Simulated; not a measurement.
# YAsGa3, r2SCAN: a self-consistent calculation at fixed positions

Program: an electronic-structure code (development build), plane waves with its own PAW datasets. The cell is a known structure type with other elements put in, then strained and with its atoms displaced. It was generated, and needn't be a real material.

## Input

Lengths are in Å, energies in eV and positions fractional. Keys for the starting density, mixing and convergence are left out.

```yaml
crystal:
  lattice:
    - [-0.000165, 4.176031, -0.000487]
    - [4.182046, -0.000165, 0.005648]
    - [2.083928, 2.088537, -5.188458]
  atoms:
    - { symbol: "Y", position: [0.506728, 0.516024, 0.92567] }
    - { symbol: As, position: [0.208788, 0.237241, 0.627643] }
    - { symbol: Ga, position: [0.037848, 0.014688, 0.040617] }
    - { symbol: Ga, position: [0.89356, 0.296029, 0.32742] }
    - { symbol: Ga, position: [0.323074, 0.87639, 0.355081] }
kpoints:
  mp_grid: { grid: [5, 5, 4], shift: [0.5, 0.5, 0.0] }
magnetization:
  spin_polarized: false
scf:
  occupations: { method: fermi_dirac, width: 0.0331 }
  lower_state_search: "off"
hamiltonian:
  pseudopotentials: { kind: paw }
  xc: r2scan
basis:
  ecutwfc: 500
```

## Result

- Free energy: -20094.1676 eV per cell, -4018.8335 eV per atom (its zero depends on the PAW datasets)
- Energy extrapolated to zero smearing: -20094.1611 eV per cell
- Valence electrons: 65
- k-points at the start of the run: 51
- Spin: not polarised

Electrons near each atom are the smooth valence density's integral over a sphere (radii in Å: Y 1.40, As 1.40, Ga 1.40). The spheres may overlap, only waves up to 11 Å⁻¹ are summed, and the values aren't ionic charges.

| Atom | Electrons |
|---|---|
| Y 1 | 9.05 |
| As 2 | 14.50 |
| Ga 3 | 12.77 |
| Ga 4 | 12.36 |
| Ga 5 | 12.33 |

Long-wave Fourier components of the smooth valence density, as its integral over the cell times exp(-iG·r), in electrons:

| h k l | d, Å | Re | Im |
|---|---|---|---|
| 0 0 1 | 5.191 | -2.85 | -8.85 |
| 0 1 0 | 3.883 | 8.89 | -14.6 |
| 0 1 1 | 3.876 | 4.93 | -0.25 |
| 1 0 1 | 3.875 | 6.32 | 1.37 |
| 1 0 0 | 3.874 | 9.77 | -16.3 |
| 1 -1 0 | 2.955 | 8.00 | 3.00 |
| 1 1 1 | 2.955 | 3.79 | -3.74 |
| 0 1 -1 | 2.670 | -2.67 | 12.4 |
| 1 0 2 | 2.665 | -5.48 | -10.6 |
| 1 0 -1 | 2.664 | -2.94 | 11.9 |
| 0 1 2 | 2.663 | -4.51 | -1.57 |
| 0 0 2 | 2.595 | 2.87 | 5.20 |
| 1 -1 1 | 2.570 | 14.1 | 15.8 |
| 1 1 0 | 2.570 | 9.12 | -21.9 |

This state isn't known to be the ground state.
